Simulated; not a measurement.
# MoGe2, r2SCAN: a self-consistent calculation at fixed positions

Program: an electronic-structure code (development build), plane waves with its own PAW datasets. The system is an isolated atom, molecule or cluster in a periodic box.

## Input

Lengths are in Å, energies in eV and positions fractional. Keys for the starting density, mixing and convergence are left out.

```yaml
crystal:
  lattice:
    - [13.078881, 0.0, 0.0]
    - [0.0, 13.078881, 0.0]
    - [0.0, 0.0, 13.078881]
  atoms:
    - { symbol: Mo, position: [0.5, 0.5, 0.5], spin: 0.16 }
    - { symbol: Ge, position: [0.443455087, 0.366010148, 0.641480129] }
    - { symbol: Ge, position: [0.556741934, 0.5, 0.3082721] }
kpoints:
  mp_grid: { grid: [1, 1, 1], shift: [0.0, 0.0, 0.0] }
magnetization:
  spin_polarized: true
scf:
  occupations: { method: fermi_dirac, width: 0.0862 }
  lower_state_search: "off"
hamiltonian:
  pseudopotentials: { kind: paw }
  xc: r2scan
basis:
  ecutwfc: 500
```

## Result

- Free energy: -13563.5586 eV per cell, -4521.1862 eV per atom (its zero depends on the PAW datasets)
- Valence electrons: 42
- Spin: collinear
- Total spin moment of the cell: about 2.0 μB

Electrons near each atom are the smooth valence density's integral over a sphere (radii in Å: Mo 1.40, Ge 1.40). The spheres may overlap, only waves up to 11 Å⁻¹ are summed, and the values aren't ionic charges. The spin moments are the program's own, from other spheres that don't overlap.

| Atom | Electrons | Spin moment, μB |
|---|---|---|
| Mo 1 | 12.32 | 2.70 |
| Ge 2 | 12.49 | -0.36 |
| Ge 3 | 12.51 | -0.33 |

Long-wave Fourier components of the smooth valence density, as its integral over the cell times exp(-iG·r), in electrons:

| h k l | d, Å | Re | Im |
|---|---|---|---|
| 0 0 1 | 13.079 | -26.9 | -2.20 |
| 0 1 0 | 13.079 | -36.2 | -10.2 |
| 1 0 0 | 13.079 | -39.1 | 0.06 |
| 0 1 1 | 9.248 | 31.0 | 11.9 |
| 0 1 -1 | 9.248 | 15.6 | 0.78 |
| 1 0 1 | 9.248 | 33.3 | 3.23 |
| 1 0 -1 | 9.248 | 17.4 | -0.74 |
| 1 1 0 | 9.248 | 30.3 | 7.82 |
| 1 -1 0 | 9.248 | 37.2 | -11.0 |
| 1 1 1 | 7.551 | -33.5 | -13.7 |
| 1 1 -1 | 7.551 | -6.21 | 1.56 |
| 1 -1 1 | 7.551 | -23.7 | 3.05 |
| 1 -1 -1 | 7.551 | -24.6 | 8.01 |
| 0 0 2 | 6.539 | 0.03 | -3.76 |

This state isn't known to be the ground state.
